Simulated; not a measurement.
# NSiH3, LDA: a self-consistent calculation at fixed positions

Program: an electronic-structure code (development build), plane waves with its own PAW datasets. The system is an isolated atom, molecule or cluster in a periodic box.

## Input

Lengths are in Å, energies in eV and positions fractional. Keys for the starting density, mixing and convergence are left out.

```yaml
crystal:
  lattice:
    - [11.485923, 0.0, 0.0]
    - [0.0, 11.850082, 0.0]
    - [0.0, 0.0, 10.039739]
  atoms:
    - { symbol: "N", position: [0.471079607, 0.590639198, 0.496173416] }
    - { symbol: Si, position: [0.490582393, 0.463284318, 0.495591782] }
    - { symbol: H, position: [0.395425687, 0.616725919, 0.52640738] }
    - { symbol: H, position: [0.604574313, 0.419023826, 0.452385173] }
    - { symbol: H, position: [0.412874492, 0.383274081, 0.547614827] }
kpoints:
  mp_grid: { grid: [1, 1, 1], shift: [0.0, 0.0, 0.0] }
magnetization:
  spin_polarized: false
scf:
  occupations: { method: fixed }
  lower_state_search: "off"
hamiltonian:
  pseudopotentials: { kind: paw }
  xc: lda
basis:
  ecutwfc: 420
```

## Result

- Free energy: -1027.2559 eV per cell, -205.4512 eV per atom (its zero depends on the PAW datasets)
- Valence electrons: 12
- k-points at the start of the run: 1
- Spin: not polarised

Electrons near each atom are the smooth valence density's integral over a sphere (radii in Å: N 1.02, Si 1.40, H 0.66). The spheres may overlap, only waves up to 11 Å⁻¹ are summed, and the values aren't ionic charges.

| Atom | Electrons |
|---|---|
| N 1 | 5.24 |
| Si 2 | 4.84 |
| H 3 | 1.03 |
| H 4 | 0.70 |
| H 5 | 0.75 |

Long-wave Fourier components of the smooth valence density, as its integral over the cell times exp(-iG·r), in electrons:

| h k l | d, Å | Re | Im |
|---|---|---|---|
| 0 1 0 | 11.850 | -9.93 | 1.53 |
| 1 0 0 | 11.486 | -10.8 | -1.52 |
| 0 0 1 | 10.040 | -11.2 | -0.10 |
| 1 1 0 | 8.248 | 9.67 | -0.41 |
| 1 -1 0 | 8.248 | 8.31 | 2.73 |
| 0 1 1 | 7.660 | 9.30 | -1.40 |
| 0 1 -1 | 7.660 | 9.21 | -1.66 |
| 1 0 1 | 7.559 | 10.5 | 1.54 |
| 1 0 -1 | 7.559 | 9.75 | 1.35 |
| 1 1 1 | 6.373 | -9.39 | 0.18 |
| 1 1 -1 | 6.373 | -8.69 | 0.73 |
| 1 -1 1 | 6.373 | -7.97 | -2.62 |
| 1 -1 -1 | 6.373 | -7.50 | -2.70 |
| 0 2 0 | 5.925 | 5.00 | -2.33 |

This state isn't known to be the ground state.
